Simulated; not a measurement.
# Ru3Zr2Si3, PBE: a self-consistent calculation at fixed positions

Program: an electronic-structure code (development build), plane waves with its own PAW datasets. The cell is a crystal's, with a point defect. It was generated, and needn't be a real material.

## Input

Lengths are in Å, energies in eV and positions fractional. Keys for the starting density, mixing and convergence are left out.

```yaml
crystal:
  lattice:
    - [3.42139, 5.834047, -0.090018]
    - [-3.50416, 5.881835, -0.042397]
    - [-0.02616, -0.041997, 3.733905]
  atoms:
    - { symbol: Ru, position: [0.232558, 0.771996, 0.999031] }
    - { symbol: Ru, position: [0.766252, 0.013059, 0.966002] }
    - { symbol: Ru, position: [0.007755, 0.24686, 0.024156] }
    - { symbol: Zr, position: [0.563984, 0.438183, 0.461723] }
    - { symbol: Zr, position: [0.00979, 0.556469, 0.511457] }
    - { symbol: Si, position: [0.010666, 0.985813, 0.449783] }
    - { symbol: Si, position: [0.330109, 0.309555, 0.048013] }
    - { symbol: Si, position: [0.631028, 0.688492, 0.005374] }
kpoints:
  mp_grid: { grid: [3, 3, 5], shift: [0.0, 0.0, 0.5] }
magnetization:
  spin_polarized: false
scf:
  occupations: { method: fermi_dirac }
  lower_state_search: "off"
hamiltonian:
  pseudopotentials: { kind: paw }
  xc: pbe
basis:
  ecutwfc: 420
```

## Result

- Free energy: -27913.7377 eV per cell, -3489.2172 eV per atom (its zero depends on the PAW datasets)
- Energy extrapolated to zero smearing: -27913.6255 eV per cell
- Valence electrons: 84
- k-points at the start of the run: 23
- Spin: not polarised

Electrons near each atom are the smooth valence density's integral over a sphere (radii in Å: Ru 1.40, Zr 1.40, Si 1.40). The spheres may overlap, only waves up to 11 Å⁻¹ are summed, and the values aren't ionic charges.

| Atom | Electrons |
|---|---|
| Ru 1 | 15.27 |
| Ru 2 | 15.10 |
| Ru 3 | 15.20 |
| Zr 4 | 10.02 |
| Zr 5 | 9.99 |
| Si 6 | 3.94 |
| Si 7 | 3.47 |
| Si 8 | 3.35 |

Long-wave Fourier components of the smooth valence density, as its integral over the cell times exp(-iG·r), in electrons:

| h k l | d, Å | Re | Im |
|---|---|---|---|
| 0 1 0 | 5.998 | -1.33 | -1.35 |
| 1 0 0 | 5.924 | 17.1 | 1.89 |
| 1 1 0 | 5.856 | 16.6 | 2.81 |
| 0 0 1 | 3.733 | 21.2 | -1.74 |
| 1 -1 0 | 3.462 | -6.92 | 12.3 |
| 1 2 0 | 3.422 | -3.24 | 14.5 |
| 2 1 0 | 3.380 | -18.0 | -11.7 |
| 1 0 -1 | 3.192 | 10.9 | -3.08 |
| 1 1 -1 | 3.181 | 12.5 | -1.63 |
| 0 1 1 | 3.170 | 18.3 | 2.15 |
| 0 1 -1 | 3.168 | 23.2 | -3.58 |
| 1 0 1 | 3.125 | 7.12 | -2.36 |
| 1 1 1 | 3.116 | 5.35 | -4.69 |
| 0 2 0 | 2.999 | -1.17 | 1.23 |

This state isn't known to be the ground state.
